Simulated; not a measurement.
# Au4Sm2, r2SCAN: a self-consistent calculation at fixed positions

Program: an electronic-structure code (development build), plane waves with its own PAW datasets. The cell is a known structure type with other elements put in, at an estimated volume. It was generated, and needn't be a real material.

## Input

Lengths are in Å, energies in eV and positions fractional. Keys for the starting density, mixing and convergence are left out.

```yaml
crystal:
  lattice:
    - [2.24599795, 3.89018102, 0.0]
    - [-2.24599795, 3.89018102, 0.0]
    - [0.0, 0.0, 6.98030193]
  atoms:
    - { symbol: Au, position: [0.3333, 0.3334, 0.04] }
    - { symbol: Au, position: [0.6666, 0.6667, 0.54] }
    - { symbol: Au, position: [0.3333, 0.3334, 0.46] }
    - { symbol: Au, position: [0.6667, 0.6667, 0.96] }
    - { symbol: Sm, position: [0.0, 0.0, 0.25] }
    - { symbol: Sm, position: [0.0, 0.0, 0.75] }
kpoints:
  mp_grid: { grid: [5, 5, 3], shift: [0.0, 0.0, 0.5] }
magnetization:
  spin_polarized: false
scf:
  occupations: { method: fermi_dirac }
  lower_state_search: standard
hamiltonian:
  pseudopotentials: { kind: paw }
  xc: r2scan
basis:
  ecutwfc: 500
```

## Result

- Free energy: -69164.4423 eV per cell, -11527.4071 eV per atom (its zero depends on the PAW datasets)
- Energy extrapolated to zero smearing: -69164.2721 eV per cell
- Valence electrons: 108
- k-points at the start of the run: 24
- Spin: not polarised

Electrons near each atom are the smooth valence density's integral over a sphere (radii in Å: Au 1.40, Sm 1.40). The spheres may overlap, only waves up to 11 Å⁻¹ are summed, and the values aren't ionic charges.

| Atom | Electrons |
|---|---|
| Au 1 | 18.13 |
| Au 2 | 18.13 |
| Au 3 | 18.13 |
| Au 4 | 18.13 |
| Sm 5 | 13.79 |
| Sm 6 | 13.79 |

Long-wave Fourier components of the smooth valence density, as its integral over the cell times exp(-iG·r), in electrons:

| h k l | d, Å | Re | Im |
|---|---|---|---|
| 0 1 0 | 3.890 | -6.85 | 0.01 |
| 1 0 0 | 3.890 | -6.84 | 0.00 |
| 1 1 0 | 3.890 | -6.84 | 0.00 |
| 0 0 2 | 3.490 | 26.5 | 0.00 |
| 0 1 1 | 3.398 | -11.2 | 0.00 |
| 0 1 -1 | 3.398 | 11.2 | 0.00 |
| 1 0 1 | 3.398 | -11.2 | 0.00 |
| 1 0 -1 | 3.398 | 11.2 | 0.00 |
| 1 1 1 | 3.398 | 11.2 | 0.00 |
| 1 1 -1 | 3.398 | -11.2 | 0.00 |
| 0 1 2 | 2.598 | -32.7 | 0.01 |
| 0 1 -2 | 2.598 | -32.7 | 0.01 |
| 1 0 2 | 2.598 | -32.7 | 0.00 |
| 1 0 -2 | 2.598 | -32.7 | 0.00 |

This state isn't known to be the ground state.
